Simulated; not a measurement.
# Au2Rb2I6, a composed functional: a self-consistent calculation at fixed positions

Program: an electronic-structure code (development build), plane waves with its own PAW datasets. The cell matches entry 2206809 of the Crystallography Open Database, at 1.017 times its volume per atom.

## Input

Lengths are in Å, energies in eV and positions fractional. Keys for the starting density, mixing and convergence are left out.

```yaml
crystal:
  lattice:
    - [3.390744, 3.988424, 5.93528]
    - [3.390744, -3.988424, 5.93528]
    - [8.774332, 0.0, 0.0]
  atoms:
    - { symbol: Au, position: [0.0, 0.0, 0.0] }
    - { symbol: Au, position: [0.5, 0.5, 0.5] }
    - { symbol: Rb, position: [0.7328, 0.7328, 0.7643] }
    - { symbol: Rb, position: [0.2672, 0.2672, 0.2357] }
    - { symbol: I, position: [0.27012, 0.80132, 0.18228] }
    - { symbol: I, position: [0.19868, 0.72988, 0.81772] }
    - { symbol: I, position: [0.72988, 0.19868, 0.81772] }
    - { symbol: I, position: [0.80132, 0.27012, 0.18228] }
    - { symbol: I, position: [0.71716, 0.71716, 0.35074] }
    - { symbol: I, position: [0.28284, 0.28284, 0.64926] }
kpoints:
  mp_grid: { grid: [2, 2, 1], shift: [0, 0, 0] }
magnetization:
  spin_polarized: false
scf:
  occupations: { method: fermi_dirac }
hamiltonian:
  pseudopotentials: { kind: paw }
  xc:
    exchange: pbe
    correlation: pbe
    exx: { coeff: 0.126, omega: 0.118 }
basis:
  ecutwfc: 420
```

## Result

The hybrid ran on the mesh above. Its free energy and density were then corrected to a 3×3×3 mesh, by adding the change that a PBE run showed between the two meshes.

- Free energy: -77937.3867 eV per cell, -7793.7387 eV per atom (its zero depends on the PAW datasets)
- Valence electrons: 158
- k-points at the start of the run: 3
- Spin: not polarised

Electrons near each atom are the smooth valence density's integral over a sphere (radii in Å: Au 1.40, Rb 1.40, I 1.40). The spheres may overlap, only waves up to 11 Å⁻¹ are summed, and the values aren't ionic charges.

| Atom | Electrons |
|---|---|
| Au 1 | 17.86 |
| Au 2 | 17.82 |
| Rb 3 | 7.43 |
| Rb 4 | 7.43 |
| I 5 | 15.09 |
| I 6 | 15.09 |
| I 7 | 15.09 |
| I 8 | 15.09 |
| I 9 | 15.14 |
| I 10 | 15.14 |

Long-wave Fourier components of the smooth valence density, as the integral over the cell of the density times exp(-iG·r), in electrons:

| h k l | d, Å | Re | Im |
|---|---|---|---|
| 0 0 1 | 7.619 | 8.56 | 0.00 |
| 0 1 0 | 6.621 | -2.09 | 0.00 |
| 1 0 0 | 6.621 | -2.09 | 0.00 |
| 1 1 1 | 6.499 | 6.95 | 0.00 |
| 1 1 0 | 5.935 | 45.3 | 0.00 |
| 0 1 1 | 5.865 | 46.8 | 0.00 |
| 1 0 1 | 5.865 | 46.8 | 0.00 |
| 0 1 -1 | 4.428 | 27.2 | 0.00 |
| 1 0 -1 | 4.428 | 27.2 | 0.00 |
| 1 1 2 | 4.327 | 10.7 | 0.00 |
| 1 -1 0 | 3.988 | 15.5 | 0.00 |
| 1 2 1 | 3.956 | 12.9 | 0.00 |
| 2 1 1 | 3.956 | 12.9 | 0.00 |
| 1 1 -1 | 3.847 | 54.8 | 0.00 |

This state isn't known to be the ground state.
